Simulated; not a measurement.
# CF3H, PBE: a self-consistent calculation at fixed positions

Program: an electronic-structure code (development build), plane waves with its own PAW datasets. The system is an isolated atom, molecule or cluster in a periodic box.

## Input

Lengths are in Å, energies in eV and positions fractional. Keys for the starting density, mixing and convergence are left out.

```yaml
crystal:
  lattice:
    - [11.55448, 0.0, 0.0]
    - [0.0, 11.84636, 0.0]
    - [0.0, 0.0, 11.401471]
  atoms:
    - { symbol: C, position: [0.508795083, 0.51435087, 0.526678902] }
    - { symbol: F, position: [0.531280237, 0.507192115, 0.420670627] }
    - { symbol: F, position: [0.584900067, 0.595127616, 0.579329373] }
    - { symbol: H, position: [0.415099933, 0.533439529, 0.547055195] }
    - { symbol: F, position: [0.525659581, 0.404872384, 0.576341194] }
kpoints:
  mp_grid: { grid: [1, 1, 1], shift: [0.0, 0.0, 0.0] }
magnetization:
  spin_polarized: false
scf:
  occupations: { method: fixed }
  lower_state_search: "off"
hamiltonian:
  pseudopotentials: { kind: paw }
  xc: pbe
basis:
  ecutwfc: 420
```

## Result

- Free energy: -2690.3618 eV per cell, -538.0724 eV per atom (its zero depends on the PAW datasets)
- Valence electrons: 26
- k-points at the start of the run: 1
- Spin: not polarised

Electrons near each atom are the smooth valence density's integral over a sphere (radii in Å: C 1.06, F 0.96, H 0.66). The spheres may overlap, only waves up to 11 Å⁻¹ are summed, and the values aren't ionic charges.

| Atom | Electrons |
|---|---|
| C 1 | 5.58 |
| F 2 | 6.97 |
| F 3 | 6.76 |
| H 4 | 0.84 |
| F 5 | 6.77 |

Long-wave Fourier components of the smooth valence density, as its integral over the cell times exp(-iG·r), in electrons:

| h k l | d, Å | Re | Im |
|---|---|---|---|
| 0 1 0 | 11.846 | -22.9 | 0.81 |
| 1 0 0 | 11.555 | -24.1 | 5.80 |
| 0 0 1 | 11.402 | -22.8 | 4.15 |
| 1 1 0 | 8.271 | 19.9 | -5.16 |
| 1 -1 0 | 8.271 | 22.6 | -4.63 |
| 0 1 1 | 8.215 | 20.1 | -3.62 |
| 0 1 -1 | 8.215 | 20.1 | 2.22 |
| 1 0 1 | 8.116 | 19.6 | -8.56 |
| 1 0 -1 | 8.116 | 22.6 | -1.41 |
| 1 1 1 | 6.695 | -16.7 | 6.31 |
| 1 1 -1 | 6.695 | -18.4 | 2.55 |
| 1 -1 1 | 6.695 | -18.5 | 7.03 |
| 1 -1 -1 | 6.695 | -21.1 | 0.90 |
| 0 2 0 | 5.923 | 15.2 | -1.48 |

This state isn't known to be the ground state.
